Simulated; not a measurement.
# IAs4O6K, a composed functional: a self-consistent calculation at fixed positions

Program: an electronic-structure code (development build), plane waves with its own PAW datasets. The cell is disordered. It was generated, and needn't be a real material.

## Input

Lengths are in Å, energies in eV and positions fractional. Keys for the starting density, mixing and convergence are left out.

```yaml
crystal:
  lattice:
    - [6.295821, 0.198154, 0.400485]
    - [-0.488856, 6.40423, -0.589812]
    - [1.174749, -0.022011, 6.049314]
  atoms:
    - { symbol: I, position: [0.622425, 0.872216, 0.583943] }
    - { symbol: As, position: [0.301633, 0.304848, 0.196962] }
    - { symbol: As, position: [0.887518, 0.479808, 0.481447] }
    - { symbol: As, position: [0.160714, 0.700525, 0.739993] }
    - { symbol: As, position: [0.154982, 0.908939, 0.356989] }
    - { symbol: O, position: [0.660182, 0.510747, 0.876997] }
    - { symbol: O, position: [0.488952, 0.489095, 0.476468] }
    - { symbol: O, position: [0.506681, 0.261023, 0.720767] }
    - { symbol: O, position: [0.591294, 0.67081, 0.201535] }
    - { symbol: O, position: [0.33285, 0.64864, 0.04555] }
    - { symbol: O, position: [0.932047, 0.635599, 0.119428] }
    - { symbol: K, position: [0.826136, 0.102208, 0.054019] }
kpoints:
  mp_grid: { grid: [3, 3, 3], shift: [0.0, 0.5, 0.0] }
magnetization:
  spin_polarized: false
scf:
  occupations: { method: fermi_dirac, width: 0.0408 }
  lower_state_search: "off"
hamiltonian:
  pseudopotentials: { kind: paw }
  xc: { exchange: r2scan, correlation: pbesol }
basis:
  ecutwfc: 500
```

## Result

- Free energy: -31955.7247 eV per cell, -2662.9771 eV per atom (its zero depends on the PAW datasets)
- Energy extrapolated to zero smearing: -31955.7058 eV per cell
- Valence electrons: 122
- k-points at the start of the run: 14
- Spin: not polarised

Electrons near each atom are the smooth valence density's integral over a sphere (radii in Å: I 1.40, As 1.40, O 0.95, K 1.40). The spheres may overlap, only waves up to 11 Å⁻¹ are summed, and the values aren't ionic charges.

| Atom | Electrons |
|---|---|
| I 1 | 14.91 |
| As 2 | 13.42 |
| As 3 | 13.47 |
| As 4 | 13.46 |
| As 5 | 13.52 |
| O 6 | 5.24 |
| O 7 | 5.29 |
| O 8 | 5.25 |
| O 9 | 5.23 |
| O 10 | 5.30 |
| O 11 | 5.31 |
| K 12 | 7.80 |

Long-wave Fourier components of the smooth valence density, as the integral over the cell of the density times exp(-iG·r), in electrons:

| h k l | d, Å | Re | Im |
|---|---|---|---|
| 0 1 0 | 6.410 | -15.7 | 19.9 |
| 1 0 0 | 6.106 | -3.32 | -4.25 |
| 0 0 1 | 5.934 | -14.8 | -8.42 |
| 1 0 1 | 4.909 | -11.3 | -12.7 |
| 0 1 -1 | 4.585 | 7.13 | -7.74 |
| 1 -1 0 | 4.475 | -1.16 | -9.28 |
| 1 1 0 | 4.369 | 2.37 | 4.46 |
| 0 1 1 | 4.156 | -13.0 | -9.77 |
| 1 -1 1 | 4.102 | 5.68 | -13.7 |
| 1 0 -1 | 3.808 | 9.34 | 1.45 |
| 1 1 1 | 3.721 | 0.86 | 15.3 |
| 1 1 -1 | 3.346 | 19.7 | 6.54 |
| 1 -1 -1 | 3.207 | 9.65 | 27.3 |
| 0 2 0 | 3.205 | -0.86 | 6.30 |

This state isn't known to be the ground state.
